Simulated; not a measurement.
# Co4C2, a composed functional: a self-consistent calculation at fixed positions

Program: an electronic-structure code (development build), plane waves with its own PAW datasets. The cell matches entry 1528415 of the Crystallography Open Database, at 1.022 times its volume per atom.

## Input

Lengths are in Å, energies in eV and positions fractional. Keys for the starting density, mixing and convergence are left out.

```yaml
crystal:
  lattice:
    - [2.918244, 0.0, 0.0]
    - [0.0, 4.479262, 0.0]
    - [0.0, 0.0, 4.402903]
  atoms:
    - { symbol: Co, position: [0.0, 0.347, 0.258], spin: 3.0 }
    - { symbol: Co, position: [0.5, 0.153, 0.758], spin: 3.0 }
    - { symbol: Co, position: [0.0, 0.653, 0.742], spin: 3.0 }
    - { symbol: Co, position: [0.5, 0.847, 0.242], spin: 3.0 }
    - { symbol: C, position: [0.0, 0.0, 0.0] }
    - { symbol: C, position: [0.5, 0.5, 0.5] }
kpoints:
  mp_grid: { grid: [6, 4, 4], shift: [0, 0, 0] }
magnetization:
  spin_polarized: true
scf:
  occupations: { method: cold, width: 0.0446 }
hamiltonian:
  pseudopotentials: { kind: paw }
  xc:
    exchange: pbe
    correlation: pbe
    exx: { coeff: 0.335, omega: 0.107 }
basis:
  ecutwfc: 420
```

## Result

- Free energy: -20994.1537 eV per cell, -3499.0256 eV per atom (its zero depends on the PAW datasets)
- Energy extrapolated to zero smearing: -20994.1537 eV per cell
- Valence electrons: 76
- k-points at the start of the run: 36
- Spin: collinear
- Total spin moment of the cell: about 0.0 μB

Electrons near each atom are the smooth valence density's integral over a sphere (radii in Å: Co 1.39, C 1.06). The spheres may overlap, only waves up to 11 Å⁻¹ are summed, and the values aren't ionic charges. The spin moments are the program's own, from other spheres that don't overlap.

| Atom | Electrons | Spin moment, μB |
|---|---|---|
| Co 1 | 17.34 | -1.86 |
| Co 2 | 17.34 | 1.86 |
| Co 3 | 17.31 | 1.85 |
| Co 4 | 17.31 | -1.85 |
| C 5 | 4.20 | 0.08 |
| C 6 | 4.20 | -0.08 |

Long-wave Fourier components of the smooth valence density, as its integral over the cell times exp(-iG·r), in electrons:

| h k l | d, Å | Re | Im |
|---|---|---|---|
| 0 1 0 | 4.479 | 0.00 | -0.04 |
| 0 1 1 | 3.140 | 6.45 | 0.02 |
| 0 1 -1 | 3.140 | 6.45 | -0.02 |
| 1 1 0 | 2.445 | -21.9 | 0.00 |
| 1 -1 0 | 2.445 | -21.9 | 0.00 |
| 1 0 1 | 2.433 | 1.38 | -0.04 |
| 1 0 -1 | 2.433 | 1.38 | 0.04 |
| 0 2 0 | 2.240 | -11.3 | 0.00 |
| 0 0 2 | 2.201 | -38.2 | -0.03 |
| 1 1 1 | 2.138 | -33.2 | -0.02 |
| 1 1 -1 | 2.138 | 33.2 | -0.02 |
| 1 -1 1 | 2.138 | 33.2 | 0.02 |
| 1 -1 -1 | 2.138 | -33.2 | 0.02 |
| 0 2 1 | 1.996 | 35.7 | 0.01 |

This state isn't known to be the ground state.
